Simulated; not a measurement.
# Au2YbSn2, a composed functional: a self-consistent calculation at fixed positions

Program: an electronic-structure code (development build), plane waves with its own PAW datasets. The cell is a known structure type with other elements put in, then strained and with its atoms displaced. It was generated, and needn't be a real material.

## Input

Lengths are in Å, energies in eV and positions fractional. Keys for the starting density, mixing and convergence are left out.

```yaml
crystal:
  lattice:
    - [0.017317, 4.700065, 0.013001]
    - [4.795479, 0.017317, 0.046039]
    - [2.352434, 2.343451, -5.573401]
  atoms:
    - { symbol: Au, position: [0.742467, 0.240393, 0.51096] }
    - { symbol: Au, position: [0.224915, 0.771811, 0.490126] }
    - { symbol: Yb, position: [0.026555, 0.001815, 0.000346] }
    - { symbol: Sn, position: [0.371928, 0.383024, 0.260755] }
    - { symbol: Sn, position: [0.617413, 0.598922, 0.755773] }
kpoints:
  mp_grid: { grid: [3, 2, 2], shift: [0, 0, 0] }
magnetization:
  spin_polarized: false
scf:
  occupations: { method: fermi_dirac }
hamiltonian:
  pseudopotentials: { kind: paw }
  xc:
    exchange: pbe
    correlation: pbe
    exx: { coeff: 0.214, omega: 0.234 }
basis:
  ecutwfc: 420
```

## Result

The hybrid ran on the mesh above. Its free energy and density were then corrected to a 4×4×3 mesh, by adding the change that a PBE run showed between the two meshes.

- Free energy: -52155.1915 eV per cell, -10431.0383 eV per atom (its zero depends on the PAW datasets)
- Valence electrons: 90
- k-points at the start of the run: 8
- Spin: not polarised

Electrons near each atom are the smooth valence density's integral over a sphere (radii in Å: Au 1.40, Yb 1.40, Sn 1.40). The spheres may overlap, only waves up to 11 Å⁻¹ are summed, and the values aren't ionic charges.

| Atom | Electrons |
|---|---|
| Au 1 | 17.92 |
| Au 2 | 17.91 |
| Yb 3 | 21.92 |
| Sn 4 | 12.34 |
| Sn 5 | 12.33 |

Long-wave Fourier components of the smooth valence density, as its integral over the cell times exp(-iG·r), in electrons:

| h k l | d, Å | Re | Im |
|---|---|---|---|
| 0 0 1 | 5.602 | -12.1 | 0.09 |
| 0 1 0 | 4.439 | 6.09 | -1.27 |
| 0 1 1 | 4.378 | 5.56 | -0.28 |
| 1 0 0 | 4.342 | 5.79 | -3.59 |
| 1 0 1 | 4.326 | 1.23 | -3.39 |
| 1 1 1 | 3.369 | 9.17 | -4.05 |
| 1 -1 0 | 3.344 | 9.80 | -6.70 |
| 0 1 -1 | 2.974 | 22.8 | 1.09 |
| 1 0 -1 | 2.932 | 27.5 | -1.69 |
| 0 1 2 | 2.919 | 28.1 | -0.82 |
| 1 0 2 | 2.916 | 31.8 | -3.18 |
| 1 1 0 | 2.909 | 40.6 | -1.24 |
| 1 -1 1 | 2.884 | 39.0 | 0.42 |
| 1 1 2 | 2.865 | 35.8 | -1.61 |

This state isn't known to be the ground state.
